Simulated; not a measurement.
# TbRu2Si2, a composed functional: a self-consistent calculation at fixed positions

Program: an electronic-structure code (development build), plane waves with its own PAW datasets. The cell is a known structure type with other elements put in, then strained and with its atoms displaced. It was generated, and needn't be a real material.

## Input

Lengths are in Å, energies in eV and positions fractional. Keys for the starting density, mixing and convergence are left out.

```yaml
crystal:
  lattice:
    - [-0.038862, 4.064731, 0.007266]
    - [4.07543, -0.038862, -0.083253]
    - [2.11583, 2.004421, -4.737222]
  atoms:
    - { symbol: Tb, position: [0.003086, 0.994566, 0.001623] }
    - { symbol: Ru, position: [0.760856, 0.245179, 0.502996] }
    - { symbol: Ru, position: [0.238178, 0.758461, 0.493589] }
    - { symbol: Si, position: [0.367745, 0.37991, 0.246499] }
    - { symbol: Si, position: [0.631004, 0.620546, 0.740576] }
kpoints:
  mp_grid: { grid: [5, 5, 4], shift: [0.5, 0.0, 0.5] }
magnetization:
  spin_polarized: false
scf:
  occupations: { method: cold, width: 0.0127 }
  lower_state_search: "off"
hamiltonian:
  pseudopotentials: { kind: paw }
  xc: { exchange: { pbe: 0.62, slater: 0.38 }, correlation: pbe }
basis:
  ecutwfc: 420
```

## Result

- Free energy: -22703.0181 eV per cell, -4540.6036 eV per atom (its zero depends on the PAW datasets)
- Energy extrapolated to zero smearing: -22703.0180 eV per cell
- Valence electrons: 59
- k-points at the start of the run: 50
- Spin: not polarised

Electrons near each atom are the smooth valence density's integral over a sphere (radii in Å: Tb 1.40, Ru 1.40, Si 1.40). The spheres may overlap, only waves up to 11 Å⁻¹ are summed, and the values aren't ionic charges.

| Atom | Electrons |
|---|---|
| Tb 1 | 16.94 |
| Ru 2 | 15.61 |
| Ru 3 | 15.61 |
| Si 4 | 4.17 |
| Si 5 | 4.23 |

Long-wave Fourier components of the smooth valence density, as its integral over the cell times exp(-iG·r), in electrons:

| h k l | d, Å | Re | Im |
|---|---|---|---|
| 0 0 1 | 4.696 | -10.8 | -0.43 |
| 0 1 1 | 3.794 | 10.9 | 0.23 |
| 1 0 0 | 3.734 | 12.7 | -0.27 |
| 1 0 1 | 3.726 | 8.58 | -0.55 |
| 0 1 0 | 3.681 | 11.8 | 0.45 |
| 1 -1 0 | 2.904 | -5.36 | -0.87 |
| 1 1 1 | 2.850 | -5.37 | 0.10 |
| 0 1 2 | 2.533 | 10.7 | 0.21 |
| 1 -1 -1 | 2.506 | 25.7 | -0.37 |
| 1 0 -1 | 2.484 | 10.0 | -0.11 |
| 1 0 2 | 2.477 | 12.6 | -0.27 |
| 1 1 2 | 2.466 | 25.3 | 0.14 |
| 1 -1 1 | 2.436 | 24.8 | -0.22 |
| 0 1 -1 | 2.434 | 9.23 | 0.42 |

This state isn't known to be the ground state.
